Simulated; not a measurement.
# RhNaP2, r2SCAN0: a self-consistent calculation at fixed positions

Program: an electronic-structure code (development build), plane waves with its own PAW datasets. The cell is a known structure type with other elements put in, then strained and with its atoms displaced. It was generated, and needn't be a real material.

## Input

Lengths are in Å, energies in eV and positions fractional. Keys for the starting density, mixing and convergence are left out.

```yaml
crystal:
  lattice:
    - [1.649066, 2.815773, 0.065933]
    - [-1.710043, 2.850978, 0.052315]
    - [0.045128, -1.764567, 5.888948]
  atoms:
    - { symbol: Rh, position: [0.504597, 0.495282, 0.506846] }
    - { symbol: Na, position: [0.027931, 0.968368, 0.000646] }
    - { symbol: P, position: [0.2353, 0.230024, 0.71953] }
    - { symbol: P, position: [0.806313, 0.77451, 0.312994] }
kpoints:
  mp_grid: { grid: [5, 4, 2], shift: [0, 0, 0] }
magnetization:
  spin_polarized: false
scf:
  occupations: { method: fermi_dirac }
hamiltonian:
  pseudopotentials: { kind: paw }
  xc: r2scan0
basis:
  ecutwfc: 500
```

## Result

The hybrid ran on the mesh above. Its free energy and density were then corrected to a 6×6×3 mesh, by adding the change that an r2SCAN run showed between the two meshes.

- Free energy: -9419.9255 eV per cell, -2354.9814 eV per atom (its zero depends on the PAW datasets)
- Valence electrons: 36
- k-points at the start of the run: 22
- Spin: not polarised

Electrons near each atom are the smooth valence density's integral over a sphere (radii in Å: Rh 1.40, Na 1.40, P 1.39). The spheres may overlap, only waves up to 11 Å⁻¹ are summed, and the values aren't ionic charges.

| Atom | Electrons |
|---|---|
| Rh 1 | 17.27 |
| Na 2 | 8.72 |
| P 3 | 4.99 |
| P 4 | 5.16 |

Long-wave Fourier components of the smooth valence density, as its integral over the cell times exp(-iG·r), in electrons:

| h k l | d, Å | Re | Im |
|---|---|---|---|
| 0 0 1 | 5.924 | -8.99 | 0.83 |
| 0 0 2 | 2.962 | 14.4 | -0.36 |
| 0 1 0 | 2.884 | -3.56 | 0.97 |
| 1 0 0 | 2.838 | -3.20 | -0.94 |
| 1 1 -1 | 2.778 | -3.89 | -0.26 |
| 0 1 -1 | 2.760 | 13.3 | 1.75 |
| 1 1 0 | 2.731 | 13.6 | 0.57 |
| 1 0 -1 | 2.701 | 13.3 | -0.87 |
| 0 1 1 | 2.454 | 16.5 | 0.84 |
| 1 0 1 | 2.438 | 16.3 | -2.08 |
| 1 1 -2 | 2.343 | 15.7 | 1.02 |
| 1 1 1 | 2.261 | -1.38 | 0.23 |
| 0 1 -2 | 2.239 | -1.67 | 0.37 |
| 1 0 -2 | 2.198 | -1.68 | -1.37 |

This state isn't known to be the ground state.
